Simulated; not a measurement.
# Au4HfSmIn2, a composed functional: a self-consistent calculation at fixed positions

Program: an electronic-structure code (development build), plane waves with its own PAW datasets. The cell is a crystal's, with a point defect. It was generated, and needn't be a real material.

## Input

Lengths are in Å, energies in eV and positions fractional. Keys for the starting density, mixing and convergence are left out.

```yaml
crystal:
  lattice:
    - [-3.308347, 6.602501, 3.310971]
    - [3.286451, 0.004405, 3.280265]
    - [3.291616, 3.293264, -0.000759]
  atoms:
    - { symbol: Au, position: [0.140967, 0.359593, 0.264561] }
    - { symbol: Au, position: [0.605643, 0.918655, 0.257151] }
    - { symbol: Au, position: [0.39103, 0.159658, 0.73214] }
    - { symbol: Au, position: [0.878556, 0.610808, 0.782369] }
    - { symbol: Hf, position: [0.01401, 0.978444, 0.956543] }
    - { symbol: Sm, position: [0.517045, 0.509659, 0.980694] }
    - { symbol: In, position: [0.247881, 0.730027, 0.476149] }
    - { symbol: In, position: [0.750342, 0.294007, 0.529827] }
kpoints:
  mp_grid: { grid: [3, 5, 5], shift: [0.5, 0.5, 0.0] }
magnetization:
  spin_polarized: false
scf:
  occupations: { method: fermi_dirac }
  lower_state_search: "off"
hamiltonian:
  pseudopotentials: { kind: paw }
  xc: { exchange: { rpw86: 0.27, rpbe: 0.73 }, correlation: lyp }
basis:
  ecutwfc: 420
```

## Result

- Free energy: -87887.6881 eV per cell, -10985.9610 eV per atom (its zero depends on the PAW datasets)
- Energy extrapolated to zero smearing: -87887.4354 eV per cell
- Valence electrons: 144
- k-points at the start of the run: 38
- Spin: not polarised

Electrons near each atom are the smooth valence density's integral over a sphere (radii in Å: Au 1.40, Hf 1.40, Sm 1.40, In 1.40). The spheres may overlap, only waves up to 11 Å⁻¹ are summed, and the values aren't ionic charges.

| Atom | Electrons |
|---|---|
| Au 1 | 18.16 |
| Au 2 | 18.19 |
| Au 3 | 18.17 |
| Au 4 | 18.18 |
| Hf 5 | 24.08 |
| Sm 6 | 14.17 |
| In 7 | 11.78 |
| In 8 | 11.76 |

Long-wave Fourier components of the smooth valence density, as its integral over the cell times exp(-iG·r), in electrons:

| h k l | d, Å | Re | Im |
|---|---|---|---|
| 1 0 0 | 7.633 | 6.37 | -2.33 |
| 1 0 1 | 3.969 | 5.77 | 8.60 |
| 0 1 1 | 3.967 | 10.5 | 4.17 |
| 0 1 0 | 3.958 | 5.52 | -3.22 |
| 2 0 0 | 3.817 | 15.8 | -5.57 |
| 0 0 1 | 3.801 | 11.2 | 6.71 |
| 1 1 1 | 3.800 | 12.0 | 7.38 |
| 1 -1 0 | 3.793 | 9.69 | -7.52 |
| 2 0 1 | 3.296 | -5.60 | 6.20 |
| 1 -1 -1 | 3.295 | -8.62 | -14.2 |
| 1 1 0 | 3.288 | -6.15 | 3.27 |
| 1 0 -1 | 3.025 | 15.1 | -2.26 |
| 2 1 1 | 3.024 | 4.93 | 5.64 |
| 2 -1 0 | 3.022 | 16.7 | -10.8 |

This state isn't known to be the ground state.
